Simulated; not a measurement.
# K2Au2O4, r2SCAN: a self-consistent calculation at fixed positions

Program: an electronic-structure code (development build), plane waves with its own PAW datasets. The cell is a known structure type with other elements put in, at an estimated volume. It was generated, and needn't be a real material.

## Input

Lengths are in Å, energies in eV and positions fractional. Keys for the starting density, mixing and convergence are left out.

```yaml
crystal:
  lattice:
    - [4.546685, 0.0, 0.0]
    - [2.273342, -6.112534, 0.0]
    - [0.0, 0.0, -5.639138]
  atoms:
    - { symbol: K, position: [0.3, 0.4, 0.75] }
    - { symbol: K, position: [0.7, 0.6, 0.25] }
    - { symbol: Au, position: [0.0, 0.0, 0.75] }
    - { symbol: Au, position: [0.0, 0.0, 0.25] }
    - { symbol: O, position: [0.106, 0.788, 0.0] }
    - { symbol: O, position: [0.894, 0.212, 0.5] }
    - { symbol: O, position: [0.894, 0.212, 0.0] }
    - { symbol: O, position: [0.106, 0.788, 0.5] }
kpoints:
  mp_grid: { grid: [4, 3, 3], shift: [0.0, 0.5, 0.5] }
magnetization:
  spin_polarized: false
scf:
  occupations: { method: methfessel_paxton, width: 0.0127 }
  lower_state_search: "off"
hamiltonian:
  pseudopotentials: { kind: paw }
  xc: r2scan
basis:
  ecutwfc: 500
```

## Result

- Free energy: -31682.1959 eV per cell, -3960.2745 eV per atom (its zero depends on the PAW datasets)
- Energy extrapolated to zero smearing: -31682.1959 eV per cell
- Valence electrons: 80
- k-points at the start of the run: 14
- Spin: not polarised

Electrons near each atom are the smooth valence density's integral over a sphere (radii in Å: K 1.40, Au 1.40, O 0.95). The spheres may overlap, only waves up to 11 Å⁻¹ are summed, and the values aren't ionic charges.

| Atom | Electrons |
|---|---|
| K 1 | 7.83 |
| K 2 | 7.83 |
| Au 3 | 18.77 |
| Au 4 | 18.77 |
| O 5 | 5.78 |
| O 6 | 5.78 |
| O 7 | 5.78 |
| O 8 | 5.78 |

Long-wave Fourier components of the smooth valence density, as its integral over the cell times exp(-iG·r), in electrons:

| h k l | d, Å | Re | Im |
|---|---|---|---|
| 0 1 0 | 6.112 | 26.4 | 0.00 |
| 1 0 0 | 4.261 | 41.7 | 0.00 |
| 1 1 0 | 4.261 | 41.7 | 0.00 |
| 0 1 1 | 4.145 | 7.51 | 0.00 |
| 0 1 -1 | 4.145 | -7.51 | 0.00 |
| 1 0 1 | 3.400 | 10.7 | 0.00 |
| 1 0 -1 | 3.400 | -10.7 | 0.00 |
| 1 1 1 | 3.400 | -10.7 | 0.00 |
| 1 1 -1 | 3.400 | 10.7 | 0.00 |
| 0 2 0 | 3.056 | 10.4 | 0.00 |
| 1 2 0 | 3.035 | 23.9 | 0.00 |
| 1 -1 0 | 3.035 | 23.9 | 0.00 |
| 0 0 2 | 2.820 | -14.1 | 0.00 |
| 0 2 1 | 2.687 | -8.64 | 0.00 |

This state isn't known to be the ground state.
